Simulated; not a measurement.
# P2Mn2, PBEsol: a self-consistent calculation at fixed positions

Program: an electronic-structure code (development build), plane waves with its own PAW datasets. The cell is a known structure type with other elements put in, at an estimated volume. It was generated, and needn't be a real material.

## Input

Lengths are in Å, energies in eV and positions fractional. Keys for the starting density, mixing and convergence are left out.

```yaml
crystal:
  lattice:
    - [0.0, 2.572439, 2.572439]
    - [2.572439, 0.0, 2.572439]
    - [5.144878, 5.144878, 0.0]
  atoms:
    - { symbol: P, position: [0.25, 0.25, 0.125] }
    - { symbol: Mn, position: [0.0, 0.0, 0.0], spin: 2.95, spin_axis: [0.0, 0.0, 1.0] }
    - { symbol: P, position: [0.25, 0.25, 0.625] }
    - { symbol: Mn, position: [0.0, 0.0, 0.5], spin: 2.95, spin_axis: [0.86603, 0.0, 0.5] }
kpoints:
  mp_grid: { grid: [6, 6, 3], shift: [0.0, 0.0, 0.5] }
magnetization:
  noncollinear: true
  spin_orbit: false
scf:
  occupations: { method: fermi_dirac }
hamiltonian:
  pseudopotentials: { kind: paw }
  xc: pbesol
basis:
  ecutwfc: 420
```

## Result

The moments were held by a constraint that the input above leaves out: spin_locking {"lock_directions": true}.

- Free energy: -9217.3337 eV per cell, -2304.3334 eV per atom (its zero depends on the PAW datasets)
- Energy extrapolated to zero smearing: -9217.2538 eV per cell
- Valence electrons: 40
- k-points at the start of the run: 108 (the crystal's symmetry wasn't imposed)
- Spin: spinor wavefunctions
- Total spin moment of the cell: about (1.8, 0.0, 3.1) μB

Electrons near each atom are the smooth valence density's integral over a sphere (radii in Å: P 1.39, Mn 1.40). The spheres may overlap, only waves up to 11 Å⁻¹ are summed, and the values aren't ionic charges. The spin moments are the program's own, under a smooth weight round each atom that overlaps its neighbours', so an atom can show some of a neighbour's spin and they needn't add up to the total.

| Atom | Electrons | Spin moment (x, y, z), μB |
|---|---|---|
| P 1 | 4.98 | 0.00, 0.00, 0.01 |
| Mn 2 | 14.88 | 0.00, 0.00, 1.98 |
| P 3 | 4.98 | 0.01, 0.00, 0.01 |
| Mn 4 | 14.88 | 1.72, 0.00, 0.99 |

Long-wave Fourier components of the smooth valence density, as the integral over the cell of the density times exp(-iG·r), in electrons:

| h k l | d, Å | Re | Im |
|---|---|---|---|
| 0 0 2 | 2.970 | 20.6 | -3.46 |
| 0 1 0 | 2.970 | 20.6 | -3.46 |
| 1 0 0 | 2.970 | 20.6 | -3.46 |
| 1 1 2 | 2.970 | 20.6 | 3.46 |
| 0 1 2 | 2.572 | 16.3 | 0.00 |
| 1 0 2 | 2.572 | 16.3 | 0.00 |
| 1 1 0 | 2.572 | 16.3 | 0.00 |
| 0 1 -2 | 1.819 | 13.7 | 0.00 |
| 1 0 -2 | 1.819 | 13.7 | 0.00 |
| 1 1 4 | 1.819 | 13.7 | 0.00 |
| 1 2 2 | 1.819 | 13.7 | 0.00 |
| 1 -1 0 | 1.819 | 13.7 | 0.00 |
| 2 1 2 | 1.819 | 13.7 | 0.00 |
| 0 1 4 | 1.551 | 10.9 | -0.41 |
